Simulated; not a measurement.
# CuNiSb2, a composed functional: a self-consistent calculation at fixed positions

Program: an electronic-structure code (development build), plane waves with its own PAW datasets. The cell matches entry 9014572 of the Crystallography Open Database, at 1.016 times its volume per atom.

## Input

Lengths are in Å, energies in eV and positions fractional. Keys for the starting density, mixing and convergence are left out.

```yaml
crystal:
  lattice:
    - [4.072872, 0.0, 0.0]
    - [-2.036436, 3.527212, 0.0]
    - [0.0, 0.0, 5.165942]
  atoms:
    - { symbol: Cu, position: [0.0, 0.0, 0.0], spin: 1.0 }
    - { symbol: Ni, position: [0.0, 0.0, 0.5], spin: 2.0 }
    - { symbol: Sb, position: [0.33333, 0.66667, 0.2703], spin: 0.0 }
    - { symbol: Sb, position: [0.66667, 0.33333, 0.7297], spin: 0.0 }
kpoints:
  mp_grid: { grid: [5, 5, 4], shift: [0, 0, 0] }
magnetization:
  spin_polarized: true
scf:
  occupations: { method: fermi_dirac }
hamiltonian:
  pseudopotentials: { kind: paw }
  xc:
    exchange: pbe
    correlation: pbe
    exx: { coeff: 0.337, omega: 0.152 }
basis:
  ecutwfc: 420
```

## Result

- Free energy: -25442.2382 eV per cell, -6360.5595 eV per atom (its zero depends on the PAW datasets)
- Energy extrapolated to zero smearing: -25442.2260 eV per cell
- Valence electrons: 67
- k-points at the start of the run: 17
- Spin: collinear, with every site's spin moment under 0.01 μB

Electrons near each atom are the smooth valence density's integral over a sphere (radii in Å: Cu 1.40, Ni 1.38, Sb 1.40). The spheres may overlap, only waves up to 11 Å⁻¹ are summed, and the values aren't ionic charges.

| Atom | Electrons |
|---|---|
| Cu 1 | 18.66 |
| Ni 2 | 17.93 |
| Sb 3 | 13.08 |
| Sb 4 | 13.08 |

Long-wave Fourier components of the smooth valence density, as its integral over the cell times exp(-iG·r), in electrons:

| h k l | d, Å | Re | Im |
|---|---|---|---|
| 0 0 1 | 5.166 | -2.16 | 0.00 |
| 0 1 0 | 3.527 | 20.3 | 0.00 |
| 1 0 0 | 3.527 | 20.3 | 0.00 |
| 1 -1 0 | 3.527 | 20.3 | 0.00 |
| 0 1 1 | 2.913 | 16.8 | 0.00 |
| 0 1 -1 | 2.913 | -12.8 | 0.00 |
| 1 0 1 | 2.913 | -12.8 | 0.00 |
| 1 0 -1 | 2.913 | 16.8 | 0.00 |
| 1 -1 1 | 2.913 | 16.8 | 0.00 |
| 1 -1 -1 | 2.913 | -12.8 | 0.00 |
| 0 0 2 | 2.583 | 11.2 | 0.00 |
| 0 1 2 | 2.084 | 26.0 | 0.00 |
| 0 1 -2 | 2.084 | 31.3 | 0.00 |
| 1 0 2 | 2.084 | 31.3 | 0.00 |

This state isn't known to be the ground state.
